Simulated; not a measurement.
# Gd4O3, r2SCAN: a self-consistent calculation at fixed positions

Program: an electronic-structure code (development build), plane waves with its own PAW datasets. The cell is a crystal's, with a point defect. It was generated, and needn't be a real material.

## Input

Lengths are in Å, energies in eV and positions fractional. Keys for the starting density, mixing and convergence are left out.

```yaml
crystal:
  lattice:
    - [-2.79406, 0.018551, 2.698467]
    - [2.762178, -5.488989, 2.629483]
    - [2.821947, 5.58586, 2.763457]
  atoms:
    - { symbol: Gd, position: [0.986413, 0.004143, 0.008062] }
    - { symbol: Gd, position: [0.990188, 0.509803, 0.505523] }
    - { symbol: Gd, position: [0.502849, 0.009142, 0.495508] }
    - { symbol: Gd, position: [0.498495, 0.490407, 0.99929] }
    - { symbol: O, position: [0.022454, 0.124674, 0.367503] }
    - { symbol: O, position: [0.994883, 0.61539, 0.871486] }
    - { symbol: O, position: [0.467407, 0.627235, 0.380488] }
kpoints:
  mp_grid: { grid: [5, 3, 3], shift: [0.0, 0.5, 0.5] }
magnetization:
  spin_polarized: false
scf:
  occupations: { method: fermi_dirac }
  lower_state_search: standard
hamiltonian:
  pseudopotentials: { kind: paw }
  xc: r2scan
basis:
  ecutwfc: 500
```

## Result

- Free energy: -39068.8211 eV per cell, -5581.2602 eV per atom (its zero depends on the PAW datasets)
- Energy extrapolated to zero smearing: -39068.7257 eV per cell
- Valence electrons: 90
- k-points at the start of the run: 23
- Spin: not polarised

Electrons near each atom are the smooth valence density's integral over a sphere (radii in Å: Gd 1.40, O 0.95). The spheres may overlap, only waves up to 11 Å⁻¹ are summed, and the values aren't ionic charges.

| Atom | Electrons |
|---|---|
| Gd 1 | 15.84 |
| Gd 2 | 15.89 |
| Gd 3 | 15.86 |
| Gd 4 | 15.84 |
| O 5 | 5.68 |
| O 6 | 5.66 |
| O 7 | 5.66 |

Long-wave Fourier components of the smooth valence density, as its integral over the cell times exp(-iG·r), in electrons:

| h k l | d, Å | Re | Im |
|---|---|---|---|
| 0 0 1 | 6.429 | -4.01 | -4.55 |
| 0 1 0 | 6.279 | -4.10 | 2.50 |
| 0 1 -1 | 5.536 | 0.20 | 5.94 |
| 1 0 0 | 3.882 | 5.08 | 0.32 |
| 0 1 1 | 3.878 | -5.05 | -3.58 |
| 0 1 -2 | 3.365 | 2.65 | 2.91 |
| 1 0 -1 | 3.358 | 4.74 | -2.06 |
| 1 -1 0 | 3.353 | 2.86 | 2.48 |
| 0 2 -1 | 3.301 | 3.81 | 6.90 |
| 1 0 1 | 3.290 | 2.17 | 4.53 |
| 1 1 0 | 3.253 | 3.05 | -1.17 |
| 0 0 2 | 3.215 | 44.3 | 13.3 |
| 1 -1 1 | 3.194 | 44.8 | -12.4 |
| 1 1 -1 | 3.163 | 43.5 | 15.3 |

This state isn't known to be the ground state.
